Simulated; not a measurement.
# Au2InYb, PBEsol with spin-orbit coupling: a self-consistent calculation at fixed positions

Program: an electronic-structure code (development build), plane waves with its own PAW datasets. The cell is strained, with displaced atoms. It was generated, and needn't be a real material.

## Input

Lengths are in Å, energies in eV and positions fractional. Keys for the starting density, mixing and convergence are left out.

```yaml
crystal:
  lattice:
    - [-0.10201, 3.345725, 3.333626]
    - [3.20479, -0.084343, 3.315959]
    - [3.269651, 3.392919, -0.149205]
  atoms:
    - { symbol: Au, position: [0.266783, 0.266569, 0.206054] }
    - { symbol: Au, position: [0.758668, 0.714322, 0.787322] }
    - { symbol: In, position: [0.955101, 0.010212, 0.011332] }
    - { symbol: Yb, position: [0.522021, 0.509904, 0.491871], spin: 1, spin_axis: [0.69356, 0.71971, -0.03165] }
kpoints:
  mp_grid: { grid: [5, 5, 5], shift: [0.5, 0.5, 0.5] }
magnetization:
  noncollinear: true
  spin_orbit: true
scf:
  occupations: { method: fermi_dirac }
hamiltonian:
  pseudopotentials: { kind: paw_fr }
  xc: pbesol
basis:
  ecutwfc: 420
```

## Result

- Free energy: -45309.4353 eV per cell, -11327.3588 eV per atom (its zero depends on the PAW datasets)
- Energy extrapolated to zero smearing: -45309.3543 eV per cell
- Valence electrons: 75
- k-points at the start of the run: 125
- Spin: spinor wavefunctions, with every site's spin moment under 0.01 μB

Electrons near each atom are the smooth valence density's integral over a sphere (radii in Å: Au 1.40, In 1.40, Yb 1.40). The spheres may overlap, only waves up to 11 Å⁻¹ are summed, and the values aren't ionic charges.

| Atom | Electrons |
|---|---|
| Au 1 | 17.99 |
| Au 2 | 18.01 |
| In 3 | 11.64 |
| Yb 4 | 22.21 |

Long-wave Fourier components of the smooth valence density, as its integral over the cell times exp(-iG·r), in electrons:

| h k l | d, Å | Re | Im |
|---|---|---|---|
| 0 0 1 | 3.984 | -2.40 | -1.48 |
| 1 0 0 | 3.915 | -10.5 | 5.21 |
| 0 1 0 | 3.881 | -14.1 | 0.31 |
| 1 1 1 | 3.756 | -11.2 | 4.06 |
| 1 0 1 | 3.409 | 0.51 | 1.72 |
| 1 1 0 | 3.394 | -0.02 | -1.20 |
| 0 1 1 | 3.285 | 0.27 | -3.33 |
| 0 1 -1 | 2.454 | 37.5 | -0.88 |
| 1 0 -1 | 2.422 | 37.3 | -2.36 |
| 1 -1 0 | 2.381 | 37.3 | -1.58 |
| 2 1 1 | 2.360 | 36.5 | -2.91 |
| 1 1 2 | 2.351 | 36.5 | -0.54 |
| 1 2 1 | 2.303 | 36.2 | -1.32 |
| 1 1 -1 | 2.091 | -13.7 | 4.80 |

This state isn't known to be the ground state.
